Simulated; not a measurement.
# O2, r2SCAN: a self-consistent calculation at fixed positions

Program: an electronic-structure code (development build), plane waves with its own PAW datasets. The system is an isolated atom, molecule or cluster in a periodic box.

## Input

Lengths are in Å, energies in eV and positions fractional. Keys for the starting density, mixing and convergence are left out.

```yaml
crystal:
  lattice:
    - [11.832158, 0.0, 0.0]
    - [0.0, 8.698274, 0.0]
    - [0.0, 0.0, 10.414679]
  atoms:
    - { symbol: O, position: [0.141047, 0.411347, 0.126723] }
    - { symbol: O, position: [0.210464, 0.453216, 0.20434] }
kpoints:
  mp_grid: { grid: [1, 1, 1], shift: [0.0, 0.0, 0.0] }
magnetization:
  spin_polarized: false
scf:
  occupations: { method: gaussian, width: 0.0652 }
  lower_state_search: "off"
hamiltonian:
  pseudopotentials: { kind: paw }
  xc: r2scan
basis:
  ecutwfc: 500
```

## Result

- Free energy: -1130.3457 eV per cell, -565.1729 eV per atom (its zero depends on the PAW datasets)
- Energy extrapolated to zero smearing: -1130.3089 eV per cell
- Valence electrons: 12
- k-points at the start of the run: 1
- Spin: not polarised

Electrons near each atom are the smooth valence density's integral over a sphere (radii in Å: O 0.95). The spheres may overlap, only waves up to 11 Å⁻¹ are summed, and the values aren't ionic charges.

| Atom | Electrons |
|---|---|
| O 1 | 5.90 |
| O 2 | 5.90 |

Long-wave Fourier components of the smooth valence density, as its integral over the cell times exp(-iG·r), in electrons:

| h k l | d, Å | Re | Im |
|---|---|---|---|
| 1 0 0 | 11.832 | 5.14 | -10.2 |
| 0 0 1 | 10.415 | 5.71 | -9.73 |
| 0 1 0 | 8.698 | -10.4 | -4.69 |
| 1 0 1 | 7.818 | -5.50 | -8.52 |
| 1 0 -1 | 7.818 | 11.3 | -0.73 |
| 1 1 0 | 7.008 | -8.18 | 6.60 |
| 1 -1 0 | 7.008 | -0.46 | 11.2 |
| 0 1 1 | 6.676 | -8.45 | 5.96 |
| 0 1 -1 | 6.676 | -1.16 | -11.0 |
| 2 0 0 | 5.916 | -5.87 | -7.92 |
| 1 1 1 | 5.814 | 1.32 | 8.87 |
| 1 1 -1 | 5.814 | -10.1 | -3.82 |
| 1 -1 1 | 5.814 | 8.64 | 5.56 |
| 1 -1 -1 | 5.814 | -9.47 | 5.05 |

This state isn't known to be the ground state.
